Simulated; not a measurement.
# W2Eu2O7, a composed functional: a self-consistent calculation at fixed positions

Program: an electronic-structure code (development build), plane waves with its own PAW datasets. The cell is a crystal's, with a point defect. It was generated, and needn't be a real material.

## Input

Lengths are in Å, energies in eV and positions fractional. Keys for the starting density, mixing and convergence are left out.

```yaml
crystal:
  lattice:
    - [0.01427, 5.467274, -0.023237]
    - [5.466746, 0.01427, 0.041103]
    - [2.695152, 2.766413, -6.008173]
  atoms:
    - { symbol: W, position: [0.388214, 0.135151, 0.73362] }
    - { symbol: W, position: [0.61526, 0.863155, 0.257495] }
    - { symbol: Eu, position: [0.881051, 0.629184, 0.742226] }
    - { symbol: Eu, position: [0.110074, 0.365515, 0.253154] }
    - { symbol: O, position: [0.232994, 0.348661, 0.585531] }
    - { symbol: O, position: [0.843074, 0.179552, 0.097609] }
    - { symbol: O, position: [0.699883, 0.074886, 0.569458] }
    - { symbol: O, position: [0.780539, 0.665418, 0.410953] }
    - { symbol: O, position: [0.157677, 0.808124, 0.904738] }
    - { symbol: O, position: [0.311684, 0.940484, 0.406611] }
    - { symbol: O, position: [0.419691, 0.278921, 0.917589] }
kpoints:
  mp_grid: { grid: [4, 4, 3], shift: [0.5, 0.0, 0.0] }
magnetization:
  spin_polarized: false
scf:
  occupations: { method: gaussian, width: 0.2008 }
  lower_state_search: standard
hamiltonian:
  pseudopotentials: { kind: paw }
  xc: { exchange: r2scan, correlation: pbe }
basis:
  ecutwfc: 500
```

## Result

- Free energy: -42323.1843 eV per cell, -3847.5622 eV per atom (its zero depends on the PAW datasets)
- Energy extrapolated to zero smearing: -42323.0545 eV per cell
- Valence electrons: 104
- k-points at the start of the run: 24
- Spin: not polarised

Electrons near each atom are the smooth valence density's integral over a sphere (radii in Å: W 1.40, Eu 1.40, O 0.95). The spheres may overlap, only waves up to 11 Å⁻¹ are summed, and the values aren't ionic charges.

| Atom | Electrons |
|---|---|
| W 1 | 13.97 |
| W 2 | 13.66 |
| Eu 3 | 14.63 |
| Eu 4 | 14.64 |
| O 5 | 5.88 |
| O 6 | 5.78 |
| O 7 | 5.86 |
| O 8 | 5.85 |
| O 9 | 5.74 |
| O 10 | 5.87 |
| O 11 | 5.78 |

Long-wave Fourier components of the smooth valence density, as its integral over the cell times exp(-iG·r), in electrons:

| h k l | d, Å | Re | Im |
|---|---|---|---|
| 0 0 1 | 6.016 | -7.78 | 1.64 |
| 0 1 0 | 5.005 | 3.29 | -5.49 |
| 1 0 1 | 4.994 | 6.63 | -5.36 |
| 1 0 0 | 4.961 | 2.98 | -1.73 |
| 0 1 1 | 4.949 | -1.07 | -5.78 |
| 1 1 1 | 3.876 | 0.53 | 3.05 |
| 1 -1 0 | 3.855 | -2.42 | -3.59 |
| 1 -1 1 | 3.271 | 34.3 | -0.84 |
| 1 1 0 | 3.265 | -36.1 | 4.58 |
| 0 1 -1 | 3.257 | -0.98 | -1.67 |
| 1 1 2 | 3.251 | 40.8 | 3.88 |
| 1 0 2 | 3.247 | 2.82 | -4.30 |
| 1 -1 -1 | 3.222 | -37.5 | -4.03 |
| 1 0 -1 | 3.221 | -0.22 | -0.02 |

This state isn't known to be the ground state.
